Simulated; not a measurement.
# Se6Tl6B2, PBE: a self-consistent calculation at fixed positions

Program: an electronic-structure code (development build), plane waves with its own PAW datasets. The cell is strained, with displaced atoms. It was generated, and needn't be a real material.

## Input

Lengths are in Å, energies in eV and positions fractional. Keys for the starting density, mixing and convergence are left out.

```yaml
crystal:
  lattice:
    - [5.436212, -0.076756, 0.057975]
    - [-0.139744, 10.45789, 0.262933]
    - [-0.815977, 0.189356, 7.133574]
  atoms:
    - { symbol: Se, position: [0.693757, 0.246065, 0.456312] }
    - { symbol: Se, position: [0.307634, 0.745992, 0.544595] }
    - { symbol: Se, position: [0.24865, 0.078927, 0.173616] }
    - { symbol: Se, position: [0.748484, 0.575743, 0.830366] }
    - { symbol: Se, position: [0.755063, 0.919897, 0.833024] }
    - { symbol: Se, position: [0.250787, 0.416879, 0.169124] }
    - { symbol: Tl, position: [0.727233, 0.564026, 0.343927] }
    - { symbol: Tl, position: [0.267039, 0.061856, 0.661496] }
    - { symbol: Tl, position: [0.258185, 0.442593, 0.672889] }
    - { symbol: Tl, position: [0.735001, 0.943158, 0.3271] }
    - { symbol: Tl, position: [0.808872, 0.249917, 0.981996] }
    - { symbol: Tl, position: [0.201645, 0.750359, 0.020287] }
    - { symbol: B, position: [0.393788, 0.251581, 0.253192] }
    - { symbol: B, position: [0.599831, 0.752349, 0.747762] }
kpoints:
  mp_grid: { grid: [4, 2, 3], shift: [0.0, 0.0, 0.5] }
magnetization:
  spin_polarized: false
scf:
  occupations: { method: fermi_dirac }
  lower_state_search: "off"
hamiltonian:
  pseudopotentials: { kind: paw }
  xc: pbe
basis:
  ecutwfc: 420
```

## Result

- Free energy: -101795.1782 eV per cell, -7271.0842 eV per atom (its zero depends on the PAW datasets)
- Energy extrapolated to zero smearing: -101795.1766 eV per cell
- Valence electrons: 180
- k-points at the start of the run: 14
- Spin: not polarised

Electrons near each atom are the smooth valence density's integral over a sphere (radii in Å: Se 1.40, Tl 1.40, B 1.15). The spheres may overlap, only waves up to 11 Å⁻¹ are summed, and the values aren't ionic charges.

| Atom | Electrons |
|---|---|
| Se 1 | 14.98 |
| Se 2 | 15.00 |
| Se 3 | 15.04 |
| Se 4 | 15.01 |
| Se 5 | 15.04 |
| Se 6 | 15.09 |
| Tl 7 | 11.14 |
| Tl 8 | 11.13 |
| Tl 9 | 11.15 |
| Tl 10 | 11.14 |
| Tl 11 | 11.15 |
| Tl 12 | 11.14 |
| B 13 | 2.80 |
| B 14 | 2.73 |

Long-wave Fourier components of the smooth valence density, as its integral over the cell times exp(-iG·r), in electrons:

| h k l | d, Å | Re | Im |
|---|---|---|---|
| 0 1 0 | 10.445 | 0.12 | -0.43 |
| 0 0 1 | 7.135 | -0.41 | -0.14 |
| 0 1 1 | 6.035 | -20.5 | -2.06 |
| 0 1 -1 | 5.758 | 20.6 | 1.72 |
| 1 0 0 | 5.407 | -10.4 | -0.31 |
| 0 2 0 | 5.223 | 7.25 | -1.51 |
| 1 -1 0 | 4.845 | -0.40 | 1.58 |
| 1 1 0 | 4.759 | 1.56 | -0.29 |
| 1 0 -1 | 4.538 | 29.2 | -0.79 |
| 0 2 1 | 4.319 | 6.90 | 4.46 |
| 1 -1 -1 | 4.241 | 16.6 | 1.90 |
| 0 2 -1 | 4.117 | 7.39 | 2.56 |
| 1 0 1 | 4.112 | 4.61 | 0.70 |
| 1 1 -1 | 4.088 | -16.2 | 0.41 |

This state isn't known to be the ground state.
